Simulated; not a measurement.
# Lu2In4S8, PBE: a self-consistent calculation at fixed positions

Program: an electronic-structure code (development build), plane waves with its own PAW datasets. The cell is a known structure type with other elements put in, then strained and with its atoms displaced. It was generated, and needn't be a real material.

## Input

Lengths are in Å, energies in eV and positions fractional. Keys for the starting density, mixing and convergence are left out.

```yaml
crystal:
  lattice:
    - [0.011792, 5.437342, 5.45407]
    - [5.501994, -0.039806, 5.505669]
    - [5.455562, 5.442508, 0.006625]
  atoms:
    - { symbol: Lu, position: [0.000183, 0.007196, 0.99339] }
    - { symbol: Lu, position: [0.24956, 0.255662, 0.248279] }
    - { symbol: In, position: [0.633805, 0.635574, 0.610067] }
    - { symbol: In, position: [0.13713, 0.608227, 0.617664] }
    - { symbol: In, position: [0.616385, 0.630365, 0.120327] }
    - { symbol: In, position: [0.620405, 0.112535, 0.626666] }
    - { symbol: S, position: [0.387813, 0.38702, 0.369143] }
    - { symbol: S, position: [0.403372, 0.870438, 0.867225] }
    - { symbol: S, position: [0.387548, 0.374729, 0.844438] }
    - { symbol: S, position: [0.863103, 0.402341, 0.865233] }
    - { symbol: S, position: [0.837747, 0.380004, 0.397656] }
    - { symbol: S, position: [0.871803, 0.859445, 0.849719] }
    - { symbol: S, position: [0.380755, 0.856328, 0.388878] }
    - { symbol: S, position: [0.870557, 0.86317, 0.403154] }
kpoints:
  mp_grid: { grid: [3, 3, 3], shift: [0.0, 0.5, 0.0] }
magnetization:
  spin_polarized: false
scf:
  occupations: { method: fermi_dirac }
  lower_state_search: "off"
hamiltonian:
  pseudopotentials: { kind: paw }
  xc: pbe
basis:
  ecutwfc: 420
```

## Result

- Free energy: -59084.5811 eV per cell, -4220.3272 eV per atom (its zero depends on the PAW datasets)
- Energy extrapolated to zero smearing: -59084.4728 eV per cell
- Valence electrons: 150
- k-points at the start of the run: 14
- Spin: not polarised

Electrons near each atom are the smooth valence density's integral over a sphere (radii in Å: Lu 1.40, In 1.40, S 1.32). The spheres may overlap, only waves up to 11 Å⁻¹ are summed, and the values aren't ionic charges.

| Atom | Electrons |
|---|---|
| Lu 1 | 22.92 |
| Lu 2 | 22.99 |
| In 3 | 11.45 |
| In 4 | 11.45 |
| In 5 | 11.45 |
| In 6 | 11.48 |
| S 7 | 5.46 |
| S 8 | 5.46 |
| S 9 | 5.40 |
| S 10 | 5.42 |
| S 11 | 5.39 |
| S 12 | 5.39 |
| S 13 | 5.39 |
| S 14 | 5.44 |

Long-wave Fourier components of the smooth valence density, as its integral over the cell times exp(-iG·r), in electrons:

| h k l | d, Å | Re | Im |
|---|---|---|---|
| 0 1 0 | 6.369 | 4.31 | -5.00 |
| 1 1 1 | 6.307 | 6.45 | 1.83 |
| 0 0 1 | 6.297 | 3.16 | -3.60 |
| 1 0 0 | 6.290 | 3.28 | -4.92 |
| 1 1 0 | 5.476 | -2.32 | -0.25 |
| 0 1 1 | 5.473 | 0.69 | 0.44 |
| 1 0 1 | 5.460 | -1.04 | 0.56 |
| 1 2 1 | 3.892 | 39.2 | -1.08 |
| 0 1 -1 | 3.882 | 38.9 | -4.15 |
| 1 -1 0 | 3.877 | 39.2 | 3.23 |
| 1 1 2 | 3.853 | 39.2 | -1.18 |
| 2 1 1 | 3.851 | 39.1 | 1.85 |
| 1 0 -1 | 3.851 | 39.1 | -2.10 |
| 1 2 0 | 3.320 | 30.5 | 25.8 |

This state isn't known to be the ground state.
